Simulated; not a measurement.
# Te2Cr4Cl4O6, a composed functional: a self-consistent calculation at fixed positions

Program: an electronic-structure code (development build), plane waves with its own PAW datasets. The cell is a known structure type with other elements put in, at an estimated volume. It was generated, and needn't be a real material.

## Input

Lengths are in Å, energies in eV and positions fractional. Keys for the starting density, mixing and convergence are left out.

```yaml
crystal:
  lattice:
    - [6.09807113, 0.0, 0.0]
    - [0.79395349, 6.16363386, 0.0]
    - [2.77098011, 2.50199925, 6.6109018]
  atoms:
    - { symbol: Te, position: [0.22714, 0.23982, 0.75794] }
    - { symbol: Te, position: [0.77286, 0.76018, 0.24206] }
    - { symbol: Cr, position: [0.71739, 0.55894, 0.73304] }
    - { symbol: Cr, position: [0.28261, 0.44106, 0.26696] }
    - { symbol: Cr, position: [0.27495, 0.82169, 0.53835] }
    - { symbol: Cr, position: [0.72505, 0.17831, 0.46165] }
    - { symbol: Cl, position: [0.14839, 0.07679, 0.24609] }
    - { symbol: Cl, position: [0.85161, 0.92321, 0.75391] }
    - { symbol: Cl, position: [0.69513, 0.30414, 0.08531] }
    - { symbol: Cl, position: [0.30487, 0.69586, 0.91469] }
    - { symbol: O, position: [0.5112, 0.3359, 0.7027] }
    - { symbol: O, position: [0.4888, 0.6641, 0.2973] }
    - { symbol: O, position: [0.3342, 0.1641, 0.5339] }
    - { symbol: O, position: [0.6658, 0.8359, 0.4661] }
    - { symbol: O, position: [0.0931, 0.5028, 0.6465] }
    - { symbol: O, position: [0.9069, 0.4972, 0.3535] }
kpoints:
  mp_grid: { grid: [3, 3, 3], shift: [0.5, 0.0, 0.0] }
magnetization:
  spin_polarized: false
scf:
  occupations: { method: fermi_dirac }
  lower_state_search: "off"
hamiltonian:
  pseudopotentials: { kind: paw }
  xc:
    exchange: { pbe: { weight: 1.0, kappa: 0.934, mu: 0.2457 } }
    correlation: { pbe: { weight: 1.0, beta: 0.0697 } }
basis:
  ecutwfc: 420
```

## Result

- Free energy: -35311.5150 eV per cell, -2206.9697 eV per atom (its zero depends on the PAW datasets)
- Energy extrapolated to zero smearing: -35311.0521 eV per cell
- Valence electrons: 152
- k-points at the start of the run: 14
- Spin: not polarised

Electrons near each atom are the smooth valence density's integral over a sphere (radii in Å: Te 1.40, Cr 1.40, Cl 1.28, O 0.95). The spheres may overlap, only waves up to 11 Å⁻¹ are summed, and the values aren't ionic charges.

| Atom | Electrons |
|---|---|
| Te 1 | 15.48 |
| Te 2 | 15.48 |
| Cr 3 | 13.07 |
| Cr 4 | 13.07 |
| Cr 5 | 13.06 |
| Cr 6 | 13.06 |
| Cl 7 | 6.25 |
| Cl 8 | 6.25 |
| Cl 9 | 6.25 |
| Cl 10 | 6.25 |
| O 11 | 5.85 |
| O 12 | 5.85 |
| O 13 | 5.83 |
| O 14 | 5.83 |
| O 15 | 5.83 |
| O 16 | 5.83 |

Long-wave Fourier components of the smooth valence density, as its integral over the cell times exp(-iG·r), in electrons:

| h k l | d, Å | Re | Im |
|---|---|---|---|
| 0 0 1 | 6.611 | -36.2 | 0.00 |
| 0 1 0 | 5.765 | -15.2 | 0.00 |
| 1 0 0 | 5.677 | -9.45 | 0.00 |
| 0 1 1 | 5.392 | 4.32 | 0.00 |
| 1 0 1 | 5.305 | 14.5 | 0.00 |
| 1 1 1 | 4.581 | 11.0 | 0.00 |
| 1 -1 0 | 4.065 | 15.8 | 0.00 |
| 1 1 0 | 4.025 | -9.52 | 0.00 |
| 0 1 -1 | 3.739 | -17.4 | 0.00 |
| 1 0 -1 | 3.719 | -4.25 | 0.00 |
| 1 1 2 | 3.550 | 30.3 | 0.00 |
| 1 -1 -1 | 3.467 | -3.78 | 0.00 |
| 1 -1 1 | 3.459 | 28.8 | 0.00 |
| 0 1 2 | 3.441 | 24.6 | 0.00 |

This state isn't known to be the ground state.
